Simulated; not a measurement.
# Al4Si8Sb8P, r2SCAN: a self-consistent calculation at fixed positions

Program: an electronic-structure code (development build), plane waves with its own PAW datasets. The cell is a crystal's, with a point defect. It was generated, and needn't be a real material.

## Input

Lengths are in Å, energies in eV and positions fractional. Keys for the starting density, mixing and convergence are left out.

```yaml
crystal:
  lattice:
    - [6.926587, -0.020794, 0.037105]
    - [0.002385, 7.097854, 4.437642]
    - [0.043973, -7.063652, 4.38289]
  atoms:
    - { symbol: Al, position: [0.997297, 0.00779, 0.987128] }
    - { symbol: Al, position: [0.00543, 0.489204, 0.488082] }
    - { symbol: Al, position: [0.500553, 0.764804, 0.255077] }
    - { symbol: Al, position: [0.50809, 0.247005, 0.753689] }
    - { symbol: Si, position: [0.37809, 0.928903, 0.054115] }
    - { symbol: Si, position: [0.364759, 0.44151, 0.572722] }
    - { symbol: Si, position: [0.111385, 0.693184, 0.307317] }
    - { symbol: Si, position: [0.140868, 0.194456, 0.817597] }
    - { symbol: Si, position: [0.616517, 0.5478, 0.402375] }
    - { symbol: Si, position: [0.61112, 0.075798, 0.936928] }
    - { symbol: Si, position: [0.879221, 0.812509, 0.188034] }
    - { symbol: Si, position: [0.894624, 0.302746, 0.681971] }
    - { symbol: Sb, position: [0.189511, 0.097054, 0.413135] }
    - { symbol: Sb, position: [0.154879, 0.568863, 0.909347] }
    - { symbol: Sb, position: [0.324827, 0.3333, 0.162533] }
    - { symbol: Sb, position: [0.290461, 0.833805, 0.661901] }
    - { symbol: Sb, position: [0.827132, 0.407967, 0.083071] }
    - { symbol: Sb, position: [0.809332, 0.914612, 0.584889] }
    - { symbol: Sb, position: [0.68739, 0.163582, 0.333884] }
    - { symbol: Sb, position: [0.694896, 0.662678, 0.836137] }
    - { symbol: P, position: [0.570205, 0.488336, 0.976337] }
kpoints:
  mp_grid: { grid: [3, 3, 3], shift: [0.0, 0.5, 0.0] }
magnetization:
  spin_polarized: false
scf:
  occupations: { method: fermi_dirac }
  lower_state_search: "off"
hamiltonian:
  pseudopotentials: { kind: paw }
  xc: r2scan
basis:
  ecutwfc: 500
```

## Result

- Free energy: -60013.4704 eV per cell, -2857.7843 eV per atom (its zero depends on the PAW datasets)
- Energy extrapolated to zero smearing: -60013.3023 eV per cell
- Valence electrons: 169
- k-points at the start of the run: 14
- Spin: not polarised

Electrons near each atom are the smooth valence density's integral over a sphere (radii in Å: Al 1.40, Si 1.40, Sb 1.40, P 1.39). The spheres may overlap, only waves up to 11 Å⁻¹ are summed, and the values aren't ionic charges.

| Atom | Electrons |
|---|---|
| Al 1 | 1.80 |
| Al 2 | 1.83 |
| Al 3 | 1.95 |
| Al 4 | 2.31 |
| Si 5 | 3.14 |
| Si 6 | 3.14 |
| Si 7 | 3.22 |
| Si 8 | 3.28 |
| Si 9 | 3.13 |
| Si 10 | 3.22 |
| Si 11 | 3.24 |
| Si 12 | 3.24 |
| Sb 13 | 12.98 |
| Sb 14 | 13.04 |
| Sb 15 | 13.03 |
| Sb 16 | 12.98 |
| Sb 17 | 13.33 |
| Sb 18 | 12.97 |
| Sb 19 | 12.97 |
| Sb 20 | 13.12 |
| P 21 | 5.27 |

Long-wave Fourier components of the smooth valence density, as its integral over the cell times exp(-iG·r), in electrons:

| h k l | d, Å | Re | Im |
|---|---|---|---|
| 0 1 0 | 7.513 | -5.09 | -3.58 |
| 0 0 1 | 7.460 | 4.77 | 0.55 |
| 0 1 -1 | 7.080 | -4.83 | -0.33 |
| 1 0 0 | 6.926 | 0.77 | 1.95 |
| 1 1 0 | 5.107 | -1.00 | 0.96 |
| 1 0 1 | 5.107 | -1.24 | 5.90 |
| 1 -1 0 | 5.077 | 1.90 | -3.75 |
| 1 0 -1 | 5.045 | -2.45 | 0.21 |
| 1 -1 1 | 4.966 | -17.4 | -3.14 |
| 1 1 -1 | 4.936 | -19.8 | -1.16 |
| 0 1 1 | 4.410 | -70.9 | -2.45 |
| 0 2 -1 | 4.175 | 5.09 | -0.78 |
| 0 1 -2 | 4.148 | -3.60 | 0.81 |
| 0 2 0 | 3.756 | 1.67 | 1.34 |

This state isn't known to be the ground state.
